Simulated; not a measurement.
# F2Zn2P2I8, a composed functional: a self-consistent calculation at fixed positions

Program: an electronic-structure code (development build), plane waves with its own PAW datasets. The cell is a stack of two films. It was generated, and needn't be a real material.

## Input

Lengths are in Å, energies in eV and positions fractional. Keys for the starting density, mixing and convergence are left out.

```yaml
crystal:
  lattice:
    - [3.614037, 0.000865, -0.006423]
    - [1.569186, -3.24377, -0.007653]
    - [-0.04531, 0.038214, 25.394432]
  atoms:
    - { symbol: F, position: [0.059746, 0.188288, 0.104039] }
    - { symbol: F, position: [0.049946, 0.174768, 0.237688] }
    - { symbol: Zn, position: [0.699887, 0.844277, 0.170165] }
    - { symbol: Zn, position: [0.36155, 0.522692, 0.033658] }
    - { symbol: P, position: [0.359662, 0.549909, 0.170882] }
    - { symbol: P, position: [0.692063, 0.874445, 0.032087] }
    - { symbol: I, position: [0.43489, 0.669058, 0.416221] }
    - { symbol: I, position: [0.422491, 0.623254, 0.7594] }
    - { symbol: I, position: [0.330591, 0.758732, 0.590063] }
    - { symbol: I, position: [0.336325, 0.75453, 0.939506] }
    - { symbol: I, position: [0.818896, 0.249028, 0.503255] }
    - { symbol: I, position: [0.816, 0.283739, 0.852864] }
    - { symbol: I, position: [0.900774, 0.133351, 0.331061] }
    - { symbol: I, position: [0.904724, 0.17778, 0.680209] }
kpoints:
  mp_grid: { grid: [6, 6, 1], shift: [0.0, 0.0, 0.0] }
magnetization:
  spin_polarized: false
scf:
  occupations: { method: fermi_dirac }
  lower_state_search: "off"
hamiltonian:
  pseudopotentials: { kind: paw }
  xc: { exchange: { slater: 0.42, rpw86: 0.58 }, correlation: pbe }
basis:
  ecutwfc: 420
```

## Result

- Free energy: -69281.6286 eV per cell, -4948.6878 eV per atom (its zero depends on the PAW datasets)
- Energy extrapolated to zero smearing: -69281.5405 eV per cell
- Valence electrons: 184
- k-points at the start of the run: 20
- Spin: not polarised

Electrons near each atom are the smooth valence density's integral over a sphere (radii in Å: F 0.96, Zn 1.40, P 1.39, I 1.40). The spheres may overlap, only waves up to 11 Å⁻¹ are summed, and the values aren't ionic charges.

| Atom | Electrons |
|---|---|
| F 1 | 6.58 |
| F 2 | 6.57 |
| Zn 3 | 12.02 |
| Zn 4 | 12.18 |
| P 5 | 4.78 |
| P 6 | 4.88 |
| I 7 | 15.13 |
| I 8 | 15.19 |
| I 9 | 15.17 |
| I 10 | 15.18 |
| I 11 | 15.17 |
| I 12 | 15.16 |
| I 13 | 15.01 |
| I 14 | 15.20 |

Long-wave Fourier components of the smooth valence density, as its integral over the cell times exp(-iG·r), in electrons:

| h k l | d, Å | Re | Im |
|---|---|---|---|
| 0 0 1 | 25.394 | -3.56 | 8.48 |
| 0 0 2 | 12.697 | 4.59 | 0.87 |
| 0 0 3 | 8.465 | -0.63 | -5.71 |
| 0 0 4 | 6.349 | -4.68 | 6.03 |
| 0 0 5 | 5.079 | 2.08 | 8.71 |
| 0 0 6 | 4.232 | 7.29 | -10.5 |
| 0 0 7 | 3.628 | 0.45 | -14.6 |
| 1 0 0 | 3.254 | -3.34 | 2.16 |
| 0 1 0 | 3.244 | -1.85 | -0.33 |
| 1 0 -1 | 3.228 | -11.4 | -0.63 |
| 1 0 1 | 3.227 | -1.07 | -19.0 |
| 0 1 -1 | 3.219 | -3.83 | 20.7 |
| 0 1 1 | 3.217 | -9.68 | -5.88 |
| 0 0 8 | 3.174 | -9.86 | -0.74 |

This state isn't known to be the ground state.
